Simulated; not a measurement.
# Ba2F2I2, r2SCAN: a self-consistent calculation at fixed positions

Program: an electronic-structure code (development build), plane waves with its own PAW datasets. The cell is a known structure type with other elements put in, then strained and with its atoms displaced. It was generated, and needn't be a real material.

## Input

Lengths are in Å, energies in eV and positions fractional. Keys for the starting density, mixing and convergence are left out.

```yaml
crystal:
  lattice:
    - [4.627141, 0.040091, -0.059593]
    - [0.040091, 4.680366, 0.02422]
    - [-0.097988, 0.039825, 7.735714]
  atoms:
    - { symbol: Ba, position: [0.241443, 0.259279, 0.198067] }
    - { symbol: Ba, position: [0.749178, 0.765386, 0.807599] }
    - { symbol: F, position: [0.741757, 0.250975, 0.002929] }
    - { symbol: F, position: [0.254175, 0.750546, 0.000689] }
    - { symbol: I, position: [0.243523, 0.254439, 0.647444] }
    - { symbol: I, position: [0.749974, 0.774023, 0.352625] }
kpoints:
  mp_grid: { grid: [4, 4, 3], shift: [0.5, 0.0, 0.5] }
magnetization:
  spin_polarized: false
scf:
  occupations: { method: fermi_dirac }
  lower_state_search: "off"
hamiltonian:
  pseudopotentials: { kind: paw }
  xc: r2scan
basis:
  ecutwfc: 500
```

## Result

- Free energy: -28617.5790 eV per cell, -4769.5965 eV per atom (its zero depends on the PAW datasets)
- Energy extrapolated to zero smearing: -28617.5790 eV per cell
- Valence electrons: 68
- k-points at the start of the run: 24
- Spin: not polarised

Electrons near each atom are the smooth valence density's integral over a sphere (radii in Å: Ba 1.40, F 0.96, I 1.40). The spheres may overlap, only waves up to 11 Å⁻¹ are summed, and the values aren't ionic charges.

| Atom | Electrons |
|---|---|
| Ba 1 | 7.32 |
| Ba 2 | 7.32 |
| F 3 | 6.71 |
| F 4 | 6.71 |
| I 5 | 15.20 |
| I 6 | 15.20 |

Long-wave Fourier components of the smooth valence density, as the integral over the cell of the density times exp(-iG·r), in electrons:

| h k l | d, Å | Re | Im |
|---|---|---|---|
| 0 0 1 | 7.734 | 0.45 | -0.25 |
| 0 1 0 | 4.680 | 1.87 | -0.17 |
| 1 0 0 | 4.625 | 0.32 | 0.01 |
| 0 1 1 | 4.023 | 9.22 | -0.79 |
| 1 0 -1 | 4.015 | -11.1 | 0.03 |
| 0 1 -1 | 3.985 | -10.9 | 1.28 |
| 1 0 1 | 3.925 | 9.62 | 0.28 |
| 0 0 2 | 3.867 | -2.12 | 0.00 |
| 1 1 0 | 3.319 | -18.3 | 2.00 |
| 1 -1 0 | 3.261 | 17.8 | 3.02 |
| 1 1 -1 | 3.062 | 20.2 | -0.47 |
| 1 1 1 | 3.038 | 22.2 | -0.80 |
| 1 -1 -1 | 3.033 | -21.8 | -1.45 |
| 1 0 -2 | 3.005 | 23.0 | 0.66 |

This state isn't known to be the ground state.
